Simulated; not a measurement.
# Pd2, PBE: a self-consistent calculation at fixed positions

Program: an electronic-structure code (development build), plane waves with its own PAW datasets. The cell is disordered. It was generated, and needn't be a real material.

## Input

Lengths are in Å, energies in eV and positions fractional. Keys for the starting density, mixing and convergence are left out.

```yaml
crystal:
  lattice:
    - [3.004751, -0.611679, -0.012053]
    - [0.378497, 3.483773, 0.477725]
    - [0.162539, 0.316517, 3.336067]
  atoms:
    - { symbol: Pd, position: [0.135053, 0.077859, 0.480181] }
    - { symbol: Pd, position: [0.601263, 0.696876, 0.07181] }
kpoints:
  mp_grid: { grid: [6, 5, 6], shift: [0.5, 0.5, 0.5] }
magnetization:
  spin_polarized: false
scf:
  occupations: { method: fermi_dirac, width: 0.01 }
  lower_state_search: "off"
hamiltonian:
  pseudopotentials: { kind: paw }
  xc: pbe
basis:
  ecutwfc: 420
```

## Result

- Free energy: -13944.8902 eV per cell, -6972.4451 eV per atom (its zero depends on the PAW datasets)
- Energy extrapolated to zero smearing: -13944.8895 eV per cell
- Valence electrons: 36
- k-points at the start of the run: 90
- Spin: not polarised

Electrons near each atom are the smooth valence density's integral over a sphere (radii in Å: Pd 1.40). The spheres may overlap, only waves up to 11 Å⁻¹ are summed, and the values aren't ionic charges.

| Atom | Electrons |
|---|---|
| Pd 1 | 17.23 |
| Pd 2 | 17.23 |

Long-wave Fourier components of the smooth valence density, as its integral over the cell times exp(-iG·r), in electrons:

| h k l | d, Å | Re | Im |
|---|---|---|---|
| 0 1 0 | 3.422 | 7.09 | 6.07 |
| 0 0 1 | 3.259 | -1.14 | -6.92 |
| 1 0 0 | 3.050 | -1.69 | -1.84 |
| 0 1 1 | 2.699 | -8.64 | 14.3 |
| 1 -1 0 | 2.400 | 16.5 | 2.00 |
| 1 0 1 | 2.282 | -10.7 | 13.7 |
| 1 0 -1 | 2.176 | -12.9 | 8.43 |
| 1 1 0 | 2.171 | -0.56 | -16.0 |
| 0 1 -1 | 2.123 | -12.3 | 10.4 |
| 1 -1 -1 | 2.063 | -3.02 | 10.3 |
| 1 1 1 | 1.982 | -7.54 | 1.51 |
| 1 -1 1 | 1.825 | 0.10 | 2.41 |
| 0 2 0 | 1.711 | -1.28 | -8.15 |
| 0 2 1 | 1.688 | -9.01 | 2.97 |

This state isn't known to be the ground state.
